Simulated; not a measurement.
# Cd2CaY2, PBE with spin-orbit coupling: a self-consistent calculation at fixed positions

Program: an electronic-structure code (development build), plane waves with its own PAW datasets. The cell is a known structure type with other elements put in, at an estimated volume. It was generated, and needn't be a real material.

## Input

Lengths are in Å, energies in eV and positions fractional. Keys for the starting density, mixing and convergence are left out.

```yaml
crystal:
  lattice:
    - [2.285159, 3.95801, 0.0]
    - [-2.285159, 3.95801, 0.0]
    - [0.0, 0.0, 7.513187]
  atoms:
    - { symbol: Cd, position: [0.3333, 0.3334, 0.6369] }
    - { symbol: Cd, position: [0.6667, 0.6666, 0.3631] }
    - { symbol: Ca, position: [0.0, 0.0, 0.0] }
    - { symbol: "Y", position: [0.3333, 0.3334, 0.2405] }
    - { symbol: "Y", position: [0.6667, 0.6666, 0.7595] }
kpoints:
  mp_grid: { grid: [5, 5, 3], shift: [0.0, 0.0, 0.0] }
magnetization:
  noncollinear: true
  spin_orbit: true
scf:
  occupations: { method: gaussian, width: 0.0244 }
hamiltonian:
  pseudopotentials: { kind: paw_fr }
  xc: pbe
basis:
  ecutwfc: 420
```

## Result

- Free energy: -26027.2608 eV per cell, -5205.4522 eV per atom (its zero depends on the PAW datasets)
- Energy extrapolated to zero smearing: -26027.2599 eV per cell
- Valence electrons: 72
- k-points at the start of the run: 24
- Spin: spinor wavefunctions, with every site's spin moment under 0.01 μB

Electrons near each atom are the smooth valence density's integral over a sphere (radii in Å: Cd 1.40, Ca 1.40, Y 1.40). The spheres may overlap, only waves up to 11 Å⁻¹ are summed, and the values aren't ionic charges.

| Atom | Electrons |
|---|---|
| Cd 1 | 18.94 |
| Cd 2 | 18.94 |
| Ca 3 | 8.57 |
| Y 4 | 9.02 |
| Y 5 | 9.02 |

Long-wave Fourier components of the smooth valence density, as its integral over the cell times exp(-iG·r), in electrons:

| h k l | d, Å | Re | Im |
|---|---|---|---|
| 0 0 1 | 7.513 | -14.4 | 0.00 |
| 0 1 0 | 3.958 | -15.7 | 0.00 |
| 1 1 0 | 3.958 | -15.6 | 0.00 |
| 1 0 0 | 3.958 | -15.6 | 0.00 |
| 0 0 2 | 3.757 | -11.0 | 0.00 |
| 0 1 1 | 3.502 | 24.3 | 0.00 |
| 0 1 -1 | 3.502 | 6.59 | 0.00 |
| 1 1 1 | 3.502 | 6.57 | 0.00 |
| 1 1 -1 | 3.502 | 24.3 | 0.00 |
| 1 0 1 | 3.502 | 24.3 | 0.00 |
| 1 0 -1 | 3.502 | 6.57 | 0.00 |
| 0 1 2 | 2.725 | -10.6 | 0.00 |
| 0 1 -2 | 2.725 | 33.8 | 0.00 |
| 1 1 2 | 2.725 | 33.8 | 0.00 |

This state isn't known to be the ground state.
